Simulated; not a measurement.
# Bi3Ba2, revPBE: a self-consistent calculation at fixed positions

Program: an electronic-structure code (development build), plane waves with its own PAW datasets. The cell is strained, with displaced atoms. It was generated, and needn't be a real material.

## Input

Lengths are in Å, energies in eV and positions fractional. Keys for the starting density, mixing and convergence are left out.

```yaml
crystal:
  lattice:
    - [-2.425897, 3.927782, 5.016318]
    - [4.768814, 0.002472, -0.042035]
    - [2.429996, 3.915961, -5.004879]
  atoms:
    - { symbol: Bi, position: [0.060275, 0.0115, 0.032431] }
    - { symbol: Bi, position: [0.712048, 0.475426, 0.70926] }
    - { symbol: Bi, position: [0.251814, 0.538024, 0.292102] }
    - { symbol: Ba, position: [0.674079, 0.215727, 0.260345] }
    - { symbol: Ba, position: [0.280227, 0.722435, 0.76133] }
kpoints:
  mp_grid: { grid: [3, 4, 3], shift: [0.0, 0.5, 0.0] }
magnetization:
  spin_polarized: false
scf:
  occupations: { method: fermi_dirac, width: 0.0475 }
  lower_state_search: "off"
hamiltonian:
  pseudopotentials: { kind: paw }
  xc: revpbe
basis:
  ecutwfc: 420
```

## Result

- Free energy: -49138.5045 eV per cell, -9827.7009 eV per atom (its zero depends on the PAW datasets)
- Energy extrapolated to zero smearing: -49138.4915 eV per cell
- Valence electrons: 65
- k-points at the start of the run: 18
- Spin: not polarised

Electrons near each atom are the smooth valence density's integral over a sphere (radii in Å: Bi 1.40, Ba 1.40). The spheres may overlap, only waves up to 11 Å⁻¹ are summed, and the values aren't ionic charges.

| Atom | Electrons |
|---|---|
| Bi 1 | 12.93 |
| Bi 2 | 12.89 |
| Bi 3 | 13.00 |
| Ba 4 | 7.38 |
| Ba 5 | 7.41 |

Long-wave Fourier components of the smooth valence density, as its integral over the cell times exp(-iG·r), in electrons:

| h k l | d, Å | Re | Im |
|---|---|---|---|
| 1 0 0 | 6.175 | 3.82 | -5.68 |
| 0 0 1 | 6.158 | 5.89 | -2.43 |
| 1 0 -1 | 4.989 | 22.5 | -1.88 |
| 1 -1 -1 | 4.332 | -6.04 | -4.32 |
| 0 1 0 | 4.273 | -10.2 | 0.14 |
| 0 1 1 | 4.076 | 8.68 | -4.61 |
| 1 -1 0 | 4.072 | -1.60 | -2.82 |
| 1 0 1 | 3.922 | -0.69 | -6.93 |
| 2 -1 -1 | 3.181 | 10.1 | -3.76 |
| 1 -1 -2 | 3.178 | 24.7 | 2.94 |
| 1 1 0 | 3.136 | 19.1 | -0.88 |
| 0 1 -1 | 3.130 | 16.3 | 2.87 |
| 2 0 0 | 3.088 | -14.9 | -10.7 |
| 0 0 2 | 3.079 | -13.8 | -2.11 |

This state isn't known to be the ground state.
